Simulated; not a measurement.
# GdHF, r2SCAN: a self-consistent calculation at fixed positions

Program: an electronic-structure code (development build), plane waves with its own PAW datasets. The system is an isolated atom, molecule or cluster in a periodic box.

## Input

Lengths are in Å, energies in eV and positions fractional. Keys for the starting density, mixing and convergence are left out.

```yaml
crystal:
  lattice:
    - [15.427687, 0.0, 0.0]
    - [0.0, 15.427687, 0.0]
    - [0.0, 0.0, 15.427687]
  atoms:
    - { symbol: Gd, position: [0.5, 0.5, 0.5] }
    - { symbol: H, position: [0.613180011, 0.5, 0.578516428] }
    - { symbol: F, position: [0.374038593, 0.5, 0.587383273] }
kpoints:
  mp_grid: { grid: [1, 1, 1], shift: [0.0, 0.0, 0.0] }
magnetization:
  spin_polarized: false
scf:
  occupations: { method: fermi_dirac }
hamiltonian:
  pseudopotentials: { kind: paw }
  xc: r2scan
basis:
  ecutwfc: 500
```

## Result

- Free energy: -10163.3940 eV per cell, -3387.7980 eV per atom (its zero depends on the PAW datasets)
- Energy extrapolated to zero smearing: -10163.3750 eV per cell
- Valence electrons: 26
- k-points at the start of the run: 1
- Spin: not polarised

Electrons near each atom are the smooth valence density's integral over a sphere (radii in Å: Gd 1.40, H 0.66, F 0.96). The spheres may overlap, only waves up to 11 Å⁻¹ are summed, and the values aren't ionic charges.

| Atom | Electrons |
|---|---|
| Gd 1 | 15.83 |
| H 2 | 0.62 |
| F 3 | 6.66 |

Long-wave Fourier components of the smooth valence density, as its integral over the cell times exp(-iG·r), in electrons:

| h k l | d, Å | Re | Im |
|---|---|---|---|
| 0 0 1 | 15.428 | -24.2 | 4.63 |
| 0 1 0 | 15.428 | -25.5 | 0.00 |
| 1 0 0 | 15.428 | -22.9 | -4.39 |
| 0 1 1 | 10.909 | 23.8 | -4.55 |
| 0 1 -1 | 10.909 | 23.8 | 4.55 |
| 1 0 1 | 10.909 | 23.9 | 0.43 |
| 1 0 -1 | 10.909 | 19.3 | 6.92 |
| 1 1 0 | 10.909 | 22.5 | 4.35 |
| 1 -1 0 | 10.909 | 22.5 | 4.35 |
| 1 1 1 | 8.907 | -23.5 | -0.45 |
| 1 1 -1 | 8.907 | -18.9 | -6.84 |
| 1 -1 1 | 8.907 | -23.5 | -0.45 |
| 1 -1 -1 | 8.907 | -18.9 | -6.84 |
| 0 0 2 | 7.714 | 19.7 | -7.57 |

This state isn't known to be the ground state.
